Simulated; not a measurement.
# H4P2O8Cs2, a composed functional: a self-consistent calculation at fixed positions

Program: an electronic-structure code (development build), plane waves with its own PAW datasets. The cell is strained, with displaced atoms. It was generated, and needn't be a real material.

## Input

Lengths are in Å, energies in eV and positions fractional. Keys for the starting density, mixing and convergence are left out.

```yaml
crystal:
  lattice:
    - [7.648589, -0.001483, 0.059909]
    - [-0.001196, 6.211035, 0.060563]
    - [-1.40337, 0.044485, 4.510443]
  atoms:
    - { symbol: H, position: [0.351196, 0.756696, 0.188431] }
    - { symbol: H, position: [0.642096, 0.250482, 0.817686] }
    - { symbol: P, position: [0.231851, 0.774046, 0.530881] }
    - { symbol: P, position: [0.762069, 0.270325, 0.470079] }
    - { symbol: H, position: [0.997634, 0.504889, 0.499434] }
    - { symbol: H, position: [0.001096, 0.004795, 0.509807] }
    - { symbol: O, position: [0.322718, 0.75271, 0.843268] }
    - { symbol: O, position: [0.679441, 0.246969, 0.144784] }
    - { symbol: O, position: [0.397322, 0.752124, 0.399087] }
    - { symbol: O, position: [0.606086, 0.244576, 0.605072] }
    - { symbol: Cs, position: [0.268974, 0.25805, 0.031956] }
    - { symbol: Cs, position: [0.737177, 0.742943, 0.96195] }
    - { symbol: O, position: [0.12045, 0.943605, 0.397548] }
    - { symbol: O, position: [0.872901, 0.443668, 0.596793] }
    - { symbol: O, position: [0.133446, 0.546119, 0.427327] }
    - { symbol: O, position: [0.865433, 0.046211, 0.559598] }
kpoints:
  mp_grid: { grid: [3, 3, 4], shift: [0.0, 0.5, 0.0] }
magnetization:
  spin_polarized: false
scf:
  occupations: { method: gaussian, width: 0.0627 }
  lower_state_search: "off"
hamiltonian:
  pseudopotentials: { kind: paw }
  xc: { exchange: pbe, correlation: lyp }
basis:
  ecutwfc: 420
```

## Result

- Free energy: -17460.5169 eV per cell, -1091.2823 eV per atom (its zero depends on the PAW datasets)
- Energy extrapolated to zero smearing: -17460.5169 eV per cell
- Valence electrons: 80
- k-points at the start of the run: 19
- Spin: not polarised

Electrons near each atom are the smooth valence density's integral over a sphere (radii in Å: H 0.66, P 1.39, O 0.95, Cs 1.40). The spheres may overlap, only waves up to 11 Å⁻¹ are summed, and the values aren't ionic charges.

| Atom | Electrons |
|---|---|
| H 1 | 1.11 |
| H 2 | 1.10 |
| P 3 | 10.78 |
| P 4 | 10.73 |
| H 5 | 0.80 |
| H 6 | 0.84 |
| O 7 | 6.01 |
| O 8 | 5.96 |
| O 9 | 6.08 |
| O 10 | 6.13 |
| Cs 11 | 6.70 |
| Cs 12 | 6.70 |
| O 13 | 6.14 |
| O 14 | 6.12 |
| O 15 | 5.90 |
| O 16 | 5.95 |

Long-wave Fourier components of the smooth valence density, as its integral over the cell times exp(-iG·r), in electrons:

| h k l | d, Å | Re | Im |
|---|---|---|---|
| 1 0 0 | 7.321 | 1.66 | 0.36 |
| 0 1 0 | 6.210 | -0.04 | 0.01 |
| 1 1 0 | 4.748 | 17.2 | 0.23 |
| 1 -1 0 | 4.723 | -17.4 | -0.27 |
| 0 0 1 | 4.521 | -16.8 | 0.01 |
| 1 0 -1 | 4.468 | -5.96 | 0.54 |
| 0 1 1 | 3.689 | -1.13 | -1.82 |
| 2 0 0 | 3.660 | -16.3 | 0.20 |
| 1 -1 -1 | 3.655 | 15.6 | 0.30 |
| 0 1 -1 | 3.621 | -0.08 | 1.09 |
| 1 1 -1 | 3.600 | -16.0 | 0.87 |
| 1 0 1 | 3.428 | -15.4 | -0.64 |
| 2 0 -1 | 3.360 | -0.52 | 0.39 |
| 2 1 0 | 3.161 | -9.04 | 0.34 |

This state isn't known to be the ground state.
